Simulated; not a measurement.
# Tb2Pb6, LDA +U with spin-orbit coupling: a self-consistent calculation at fixed positions

Program: an electronic-structure code (development build), plane waves with its own PAW datasets. The cell matches entry 1522522 of the Crystallography Open Database, at 1.050 times its volume per atom.

## Input

Lengths are in Å, energies in eV and positions fractional. Keys for the starting density, mixing and convergence are left out.

```yaml
crystal:
  lattice:
    - [9.785178, 0.0, 0.0]
    - [0.0, 4.892589, 0.0]
    - [0.0, 0.0, 4.892589]
  atoms:
    - { symbol: Tb, position: [0.0, 0.0, 0.0], spin: 6, spin_axis: [0.0, 0.0, 1.0] }
    - { symbol: Tb, position: [0.5, 0.0, 0.0], spin: -6, spin_axis: [0.0, 0.0, 1.0] }
    - { symbol: Pb, position: [0.0, 0.5, 0.5] }
    - { symbol: Pb, position: [0.5, 0.5, 0.5] }
    - { symbol: Pb, position: [0.25, 0.0, 0.5] }
    - { symbol: Pb, position: [0.75, 0.0, 0.5] }
    - { symbol: Pb, position: [0.25, 0.5, 0.0] }
    - { symbol: Pb, position: [0.75, 0.5, 0.0] }
kpoints:
  mp_grid: { grid: [2, 4, 4], shift: [0.0, 0.5, 0.5] }
magnetization:
  noncollinear: true
  spin_orbit: true
scf:
  occupations: { method: fermi_dirac }
hamiltonian:
  pseudopotentials: { kind: paw_fr }
  xc: lda
  hubbard:
    projectors: all-electron-ortho-atomic
    sites: [{ species: Tb, l: f, u_eff: 3.62 }]
basis:
  ecutwfc: 420
```

## Result

- Free energy: -89326.3680 eV per cell, -11165.7960 eV per atom (its zero depends on the PAW datasets)
- Energy extrapolated to zero smearing: -89326.2617 eV per cell
- Valence electrons: 122
- k-points at the start of the run: 8
- Spin: spinor wavefunctions
- Total spin moment of the cell: about (0.0, 0.0, 0.0) μB

Electrons near each atom are the smooth valence density's integral over a sphere (radii in Å: Tb 1.40, Pb 1.40). The spheres may overlap, only waves up to 11 Å⁻¹ are summed, and the values aren't ionic charges. The spin moments are the program's own, under a smooth weight round each atom that overlaps its neighbours', so an atom can show some of a neighbour's spin and they needn't add up to the total.

| Atom | Electrons | Spin moment (x, y, z), μB |
|---|---|---|
| Tb 1 | 16.64 | 0.00, 0.00, 5.63 |
| Tb 2 | 16.64 | 0.00, 0.00, -5.63 |
| Pb 3 | 12.10 | 0.00, 0.00, 0.00 |
| Pb 4 | 12.10 | 0.00, 0.00, 0.00 |
| Pb 5 | 12.09 | 0.00, 0.00, 0.00 |
| Pb 6 | 12.09 | 0.00, 0.00, 0.00 |
| Pb 7 | 12.10 | 0.00, 0.00, 0.00 |
| Pb 8 | 12.10 | 0.00, 0.00, 0.00 |

Eigenvalues of the Hubbard occupation matrices (spin and orbital together):

- Tb 1 4f: 0.00 0.01 0.01 0.01 0.01 0.14 1.00 1.00 1.00 1.00 1.00 1.00 1.00 1.00
- Tb 2 4f: 0.00 0.01 0.01 0.01 0.01 0.14 1.00 1.00 1.00 1.00 1.00 1.00 1.00 1.00

Long-wave Fourier components of the smooth valence density, as its integral over the cell times exp(-iG·r), in electrons:

| h k l | d, Å | Re | Im |
|---|---|---|---|
| 0 0 1 | 4.893 | 8.72 | 0.00 |
| 0 1 0 | 4.893 | 8.71 | 0.00 |
| 2 0 0 | 4.893 | 8.73 | 0.00 |
| 0 1 1 | 3.460 | 8.05 | 0.00 |
| 0 1 -1 | 3.460 | 8.05 | 0.00 |
| 2 0 1 | 3.460 | 8.05 | 0.00 |
| 2 0 -1 | 3.460 | 8.05 | 0.00 |
| 2 1 0 | 3.460 | 8.04 | 0.00 |
| 2 -1 0 | 3.460 | 8.04 | 0.00 |
| 2 1 1 | 2.825 | 63.9 | 0.00 |
| 2 1 -1 | 2.825 | 63.9 | 0.00 |
| 2 -1 1 | 2.825 | 63.9 | 0.00 |
| 2 -1 -1 | 2.825 | 63.9 | 0.00 |
| 0 0 2 | 2.446 | 54.2 | 0.00 |

This state isn't known to be the ground state. An open f shell has many self-consistent states, and a run often ends in a higher one.
